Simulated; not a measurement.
# Se12O2, a composed functional: a self-consistent calculation at fixed positions

Program: an electronic-structure code (development build), plane waves with its own PAW datasets. The cell is a known structure type with other elements put in, at an estimated volume. It was generated, and needn't be a real material.

## Input

Lengths are in Å, energies in eV and positions fractional. Keys for the starting density, mixing and convergence are left out.

```yaml
crystal:
  lattice:
    - [4.021163, 2.321619, 6.151212]
    - [-4.021163, 2.321619, 6.151212]
    - [0.0, -4.643238, 6.151212]
  atoms:
    - { symbol: Se, position: [0.0, 0.337, 0.0] }
    - { symbol: Se, position: [0.0, 0.0, 0.337] }
    - { symbol: Se, position: [0.337, 0.0, 0.0] }
    - { symbol: Se, position: [0.0, 0.663, 0.0] }
    - { symbol: Se, position: [0.663, 0.0, 0.0] }
    - { symbol: Se, position: [0.0, 0.0, 0.663] }
    - { symbol: O, position: [0.625, 0.625, 0.625] }
    - { symbol: O, position: [0.375, 0.375, 0.375] }
    - { symbol: Se, position: [0.79, 0.334, 0.79] }
    - { symbol: Se, position: [0.79, 0.79, 0.334] }
    - { symbol: Se, position: [0.334, 0.79, 0.79] }
    - { symbol: Se, position: [0.21, 0.666, 0.21] }
    - { symbol: Se, position: [0.666, 0.21, 0.21] }
    - { symbol: Se, position: [0.21, 0.21, 0.666] }
kpoints:
  mp_grid: { grid: [3, 3, 3], shift: [0.5, 0.5, 0.5] }
magnetization:
  spin_polarized: false
scf:
  occupations: { method: fermi_dirac }
  lower_state_search: "off"
hamiltonian:
  pseudopotentials: { kind: paw }
  xc: { exchange: { rpbe: 0.4, slater: 0.6 }, correlation: lda }
basis:
  ecutwfc: 420
```

## Result

- Free energy: -66334.8938 eV per cell, -4738.2067 eV per atom (its zero depends on the PAW datasets)
- Energy extrapolated to zero smearing: -66334.6428 eV per cell
- Valence electrons: 204
- k-points at the start of the run: 6
- Spin: not polarised

Electrons near each atom are the smooth valence density's integral over a sphere (radii in Å: Se 1.40, O 0.95). The spheres may overlap, only waves up to 11 Å⁻¹ are summed, and the values aren't ionic charges.

| Atom | Electrons |
|---|---|
| Se 1 | 14.96 |
| Se 2 | 14.96 |
| Se 3 | 14.96 |
| Se 4 | 14.96 |
| Se 5 | 14.96 |
| Se 6 | 14.96 |
| O 7 | 5.48 |
| O 8 | 5.48 |
| Se 9 | 14.88 |
| Se 10 | 14.88 |
| Se 11 | 14.88 |
| Se 12 | 14.88 |
| Se 13 | 14.88 |
| Se 14 | 14.88 |

Long-wave Fourier components of the smooth valence density, as its integral over the cell times exp(-iG·r), in electrons:

| h k l | d, Å | Re | Im |
|---|---|---|---|
| 0 1 0 | 6.516 | 34.7 | 0.00 |
| 1 0 0 | 6.516 | 34.7 | 0.00 |
| 0 0 1 | 6.516 | 34.7 | 0.00 |
| 1 1 1 | 6.151 | 36.7 | 0.00 |
| 0 1 1 | 5.559 | 14.2 | 0.00 |
| 1 0 1 | 5.559 | 14.2 | 0.00 |
| 1 1 0 | 5.559 | 14.2 | 0.00 |
| 0 1 -1 | 4.021 | -14.2 | 0.00 |
| 1 0 -1 | 4.021 | -14.2 | 0.00 |
| 1 -1 0 | 4.021 | -14.2 | 0.00 |
| 2 1 1 | 3.846 | -60.6 | 0.00 |
| 1 2 1 | 3.846 | -60.6 | 0.00 |
| 1 1 2 | 3.846 | -60.6 | 0.00 |
| 1 1 -1 | 3.422 | -66.1 | 0.00 |

This state isn't known to be the ground state.
